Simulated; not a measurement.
# Cm2Cl6, r2SCAN: a self-consistent calculation at fixed positions

Program: an electronic-structure code (development build), plane waves with its own PAW datasets. The cell is strained, with displaced atoms. It was generated, and needn't be a real material.

## Input

Lengths are in Å, energies in eV and positions fractional. Keys for the starting density, mixing and convergence are left out.

```yaml
crystal:
  lattice:
    - [3.709321, 6.584559, 0.064374]
    - [-3.895628, 6.692123, -0.056818]
    - [0.068777, 0.002476, 4.190009]
  atoms:
    - { symbol: Cm, position: [0.289543, 0.352032, 0.296408] }
    - { symbol: Cm, position: [0.603752, 0.704059, 0.827366] }
    - { symbol: Cl, position: [0.352815, 0.968687, 0.210378] }
    - { symbol: Cl, position: [0.095337, 0.323601, 0.731613] }
    - { symbol: Cl, position: [0.676829, 0.381027, 0.22358] }
    - { symbol: Cl, position: [0.630936, 0.073723, 0.750352] }
    - { symbol: Cl, position: [0.950144, 0.723244, 0.215724] }
    - { symbol: Cl, position: [0.282269, 0.636456, 0.770798] }
kpoints:
  mp_grid: { grid: [3, 3, 4], shift: [0.0, 0.0, 0.5] }
magnetization:
  spin_polarized: false
scf:
  occupations: { method: fermi_dirac }
  lower_state_search: standard
hamiltonian:
  pseudopotentials: { kind: paw }
  xc: r2scan
basis:
  ecutwfc: 500
```

## Result

- Free energy: -38905.7644 eV per cell, -4863.2205 eV per atom (its zero depends on the PAW datasets)
- Energy extrapolated to zero smearing: -38905.5106 eV per cell
- Valence electrons: 78
- k-points at the start of the run: 18
- Spin: not polarised

Electrons near each atom are the smooth valence density's integral over a sphere (radii in Å: Cm 1.40, Cl 1.28). The spheres may overlap, only waves up to 11 Å⁻¹ are summed, and the values aren't ionic charges.

| Atom | Electrons |
|---|---|
| Cm 1 | 15.34 |
| Cm 2 | 15.28 |
| Cl 3 | 6.32 |
| Cl 4 | 6.35 |
| Cl 5 | 6.20 |
| Cl 6 | 6.19 |
| Cl 7 | 6.20 |
| Cl 8 | 6.25 |

Long-wave Fourier components of the smooth valence density, as its integral over the cell times exp(-iG·r), in electrons:

| h k l | d, Å | Re | Im |
|---|---|---|---|
| 0 1 0 | 6.677 | -14.1 | 1.87 |
| 1 1 0 | 6.636 | -16.4 | 1.38 |
| 1 0 0 | 6.516 | -16.6 | -7.87 |
| 0 0 1 | 4.188 | 5.43 | -0.63 |
| 1 2 0 | 3.871 | 10.6 | 1.36 |
| 1 -1 0 | 3.800 | 9.66 | 9.16 |
| 2 1 0 | 3.777 | 9.14 | 15.0 |
| 0 1 -1 | 3.593 | 14.1 | 6.62 |
| 1 0 1 | 3.570 | -15.1 | 0.93 |
| 1 1 1 | 3.545 | 12.6 | -5.43 |
| 1 1 -1 | 3.539 | -10.8 | -9.00 |
| 0 1 1 | 3.505 | -12.5 | 11.4 |
| 1 0 -1 | 3.478 | 6.84 | 11.0 |
| 0 2 0 | 3.338 | -12.0 | 4.56 |

This state isn't known to be the ground state.
